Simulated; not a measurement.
# Sr2Ag2P2, a composed functional: a self-consistent calculation at fixed positions

Program: an electronic-structure code (development build), plane waves with its own PAW datasets. The cell is a known structure type with other elements put in, at an estimated volume. It was generated, and needn't be a real material.

## Input

Lengths are in Å, energies in eV and positions fractional. Keys for the starting density, mixing and convergence are left out.

```yaml
crystal:
  lattice:
    - [4.513049, 0.0, 0.0]
    - [-2.256524, 3.908416, 0.0]
    - [0.0, 0.0, 8.261799]
  atoms:
    - { symbol: Sr, position: [0.0, 0.0, 0.0] }
    - { symbol: Sr, position: [0.0, 0.0, 0.5] }
    - { symbol: Ag, position: [0.3333, 0.6667, 0.75] }
    - { symbol: Ag, position: [0.6666, 0.3333, 0.25] }
    - { symbol: P, position: [0.3333, 0.6667, 0.25] }
    - { symbol: P, position: [0.6666, 0.3333, 0.75] }
kpoints:
  mp_grid: { grid: [5, 5, 2], shift: [0.0, 0.0, 0.0] }
magnetization:
  spin_polarized: false
scf:
  occupations: { method: cold, width: 0.0497 }
  lower_state_search: "off"
hamiltonian:
  pseudopotentials: { kind: paw }
  xc:
    exchange: { pbe: { weight: 1.0, kappa: 0.953, mu: 0.2262 } }
    correlation: pbe
basis:
  ecutwfc: 420
```

## Result

- Free energy: -23817.7381 eV per cell, -3969.6230 eV per atom (its zero depends on the PAW datasets)
- Energy extrapolated to zero smearing: -23817.7380 eV per cell
- Valence electrons: 68
- k-points at the start of the run: 18
- Spin: not polarised

Electrons near each atom are the smooth valence density's integral over a sphere (radii in Å: Sr 1.40, Ag 1.40, P 1.39). The spheres may overlap, only waves up to 11 Å⁻¹ are summed, and the values aren't ionic charges.

| Atom | Electrons |
|---|---|
| Sr 1 | 8.01 |
| Sr 2 | 8.01 |
| Ag 3 | 18.13 |
| Ag 4 | 18.13 |
| P 5 | 4.44 |
| P 6 | 4.44 |

Long-wave Fourier components of the smooth valence density, as its integral over the cell times exp(-iG·r), in electrons:

| h k l | d, Å | Re | Im |
|---|---|---|---|
| 0 0 2 | 4.131 | -23.7 | 0.00 |
| 0 1 0 | 3.908 | -5.64 | 0.00 |
| 1 0 0 | 3.908 | -5.65 | -0.01 |
| 1 -1 0 | 3.908 | -5.65 | -0.01 |
| 0 1 1 | 3.533 | -20.0 | 0.00 |
| 0 1 -1 | 3.533 | 20.0 | 0.00 |
| 1 0 1 | 3.533 | 20.0 | 0.01 |
| 1 0 -1 | 3.533 | -20.0 | -0.01 |
| 1 -1 1 | 3.533 | -20.0 | -0.01 |
| 1 -1 -1 | 3.533 | 20.0 | 0.01 |
| 0 1 2 | 2.839 | 22.3 | 0.00 |
| 0 1 -2 | 2.839 | 22.3 | 0.00 |
| 1 0 2 | 2.839 | 22.3 | 0.00 |
| 1 0 -2 | 2.839 | 22.3 | 0.00 |

This state isn't known to be the ground state.
